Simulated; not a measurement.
# BaEr2CoO5, a composed functional: a self-consistent calculation at fixed positions

Program: an electronic-structure code (development build), plane waves with its own PAW datasets. The cell is strained, with displaced atoms. It was generated, and needn't be a real material.

## Input

Lengths are in Å, energies in eV and positions fractional. Keys for the starting density, mixing and convergence are left out.

```yaml
crystal:
  lattice:
    - [-0.031014, 5.715722, -0.002751]
    - [3.652764, -0.020071, -0.005706]
    - [1.819602, 2.850548, -5.620302]
  atoms:
    - { symbol: Ba, position: [0.018329, 0.009023, 0.977723] }
    - { symbol: Er, position: [0.697137, 0.2062, 0.596576] }
    - { symbol: Er, position: [0.283995, 0.768642, 0.419239] }
    - { symbol: Co, position: [0.506452, 0.493377, 0.993769] }
    - { symbol: O, position: [0.49596, 0.037469, 0.005276] }
    - { symbol: O, position: [0.095575, 0.339634, 0.319755] }
    - { symbol: O, position: [0.594353, 0.346562, 0.318511] }
    - { symbol: O, position: [0.895143, 0.691975, 0.709712] }
    - { symbol: O, position: [0.426528, 0.64974, 0.697881] }
kpoints:
  mp_grid: { grid: [4, 5, 3], shift: [0.5, 0.5, 0.5] }
magnetization:
  spin_polarized: false
scf:
  occupations: { method: fermi_dirac, width: 0.0275 }
  lower_state_search: "off"
hamiltonian:
  pseudopotentials: { kind: paw }
  xc: { exchange: { b88: 0.64, slater: 0.36 }, correlation: pbe }
basis:
  ecutwfc: 420
```

## Result

- Free energy: -37786.8591 eV per cell, -4198.5399 eV per atom (its zero depends on the PAW datasets)
- Energy extrapolated to zero smearing: -37786.7866 eV per cell
- Valence electrons: 101
- k-points at the start of the run: 30
- Spin: not polarised

Electrons near each atom are the smooth valence density's integral over a sphere (radii in Å: Ba 1.40, Er 1.40, Co 1.39, O 0.95). The spheres may overlap, only waves up to 11 Å⁻¹ are summed, and the values aren't ionic charges.

| Atom | Electrons |
|---|---|
| Ba 1 | 7.38 |
| Er 2 | 20.41 |
| Er 3 | 20.26 |
| Co 4 | 17.60 |
| O 5 | 5.83 |
| O 6 | 5.63 |
| O 7 | 5.62 |
| O 8 | 5.65 |
| O 9 | 5.66 |

Long-wave Fourier components of the smooth valence density, as its integral over the cell times exp(-iG·r), in electrons:

| h k l | d, Å | Re | Im |
|---|---|---|---|
| 0 0 1 | 5.616 | -12.4 | 3.54 |
| 1 0 1 | 5.096 | -24.8 | -0.32 |
| 1 0 0 | 5.092 | -24.5 | 0.02 |
| 0 1 1 | 3.477 | -5.05 | -0.14 |
| 0 1 0 | 3.470 | -8.17 | -1.09 |
| 1 0 2 | 3.133 | 8.94 | -0.68 |
| 1 0 -1 | 3.131 | 9.45 | 2.54 |
| 1 -1 0 | 3.093 | -15.5 | -1.72 |
| 1 1 1 | 3.063 | -18.3 | -0.95 |
| 2 0 1 | 2.858 | 30.4 | 3.11 |
| 0 0 2 | 2.808 | 18.6 | 2.17 |
| 1 -1 -1 | 2.712 | 31.8 | -4.54 |
| 1 -1 1 | 2.707 | 33.9 | -1.61 |
| 1 1 2 | 2.692 | 32.2 | 2.35 |

This state isn't known to be the ground state.
